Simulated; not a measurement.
# Rh3B2Nd, r2SCAN: a self-consistent calculation at fixed positions

Program: an electronic-structure code (development build), plane waves with its own PAW datasets. The cell is strained, with displaced atoms. It was generated, and needn't be a real material.

## Input

Lengths are in Å, energies in eV and positions fractional. Keys for the starting density, mixing and convergence are left out.

```yaml
crystal:
  lattice:
    - [5.588198, -0.056406, -0.004253]
    - [-2.842948, 4.551773, 0.199815]
    - [-0.002436, 0.130764, 3.217988]
  atoms:
    - { symbol: Rh, position: [0.508217, 0.999875, 0.554958] }
    - { symbol: Rh, position: [0.45311, 0.475187, 0.453863] }
    - { symbol: Rh, position: [0.026425, 0.541175, 0.506135] }
    - { symbol: B, position: [0.275763, 0.603643, 0.126585] }
    - { symbol: B, position: [0.697902, 0.313879, 0.975399] }
    - { symbol: Nd, position: [0.985669, 0.961758, 0.03878] }
kpoints:
  mp_grid: { grid: [4, 4, 6], shift: [0.0, 0.5, 0.5] }
magnetization:
  spin_polarized: false
scf:
  occupations: { method: fermi_dirac }
  lower_state_search: standard
hamiltonian:
  pseudopotentials: { kind: paw }
  xc: r2scan
basis:
  ecutwfc: 500
```

## Result

- Free energy: -26902.7273 eV per cell, -4483.7879 eV per atom (its zero depends on the PAW datasets)
- Energy extrapolated to zero smearing: -26902.5425 eV per cell
- Valence electrons: 71
- k-points at the start of the run: 48
- Spin: not polarised

Electrons near each atom are the smooth valence density's integral over a sphere (radii in Å: Rh 1.40, B 1.15, Nd 1.40). The spheres may overlap, only waves up to 11 Å⁻¹ are summed, and the values aren't ionic charges.

| Atom | Electrons |
|---|---|
| Rh 1 | 16.63 |
| Rh 2 | 16.73 |
| Rh 3 | 17.11 |
| B 4 | 4.00 |
| B 5 | 2.87 |
| Nd 6 | 11.66 |

Long-wave Fourier components of the smooth valence density, as its integral over the cell times exp(-iG·r), in electrons:

| h k l | d, Å | Re | Im |
|---|---|---|---|
| 1 -1 0 | 4.795 | -6.85 | 0.37 |
| 1 0 0 | 4.707 | -4.71 | -4.87 |
| 0 1 0 | 4.511 | -6.21 | 3.03 |
| 0 0 1 | 3.209 | -23.4 | -1.64 |
| 2 -1 0 | 2.794 | -1.21 | -5.18 |
| 0 1 1 | 2.726 | 14.4 | 4.84 |
| 1 -1 -1 | 2.724 | 13.0 | 5.85 |
| 1 0 1 | 2.707 | 11.6 | 3.10 |
| 1 -2 0 | 2.671 | -3.25 | 0.83 |
| 1 1 0 | 2.625 | -2.75 | 11.0 |
| 1 -1 1 | 2.613 | 14.2 | -8.96 |
| 1 0 -1 | 2.599 | 14.6 | 5.89 |
| 0 1 -1 | 2.517 | 12.2 | -5.02 |
| 2 -2 0 | 2.397 | 29.1 | 1.84 |

This state isn't known to be the ground state.
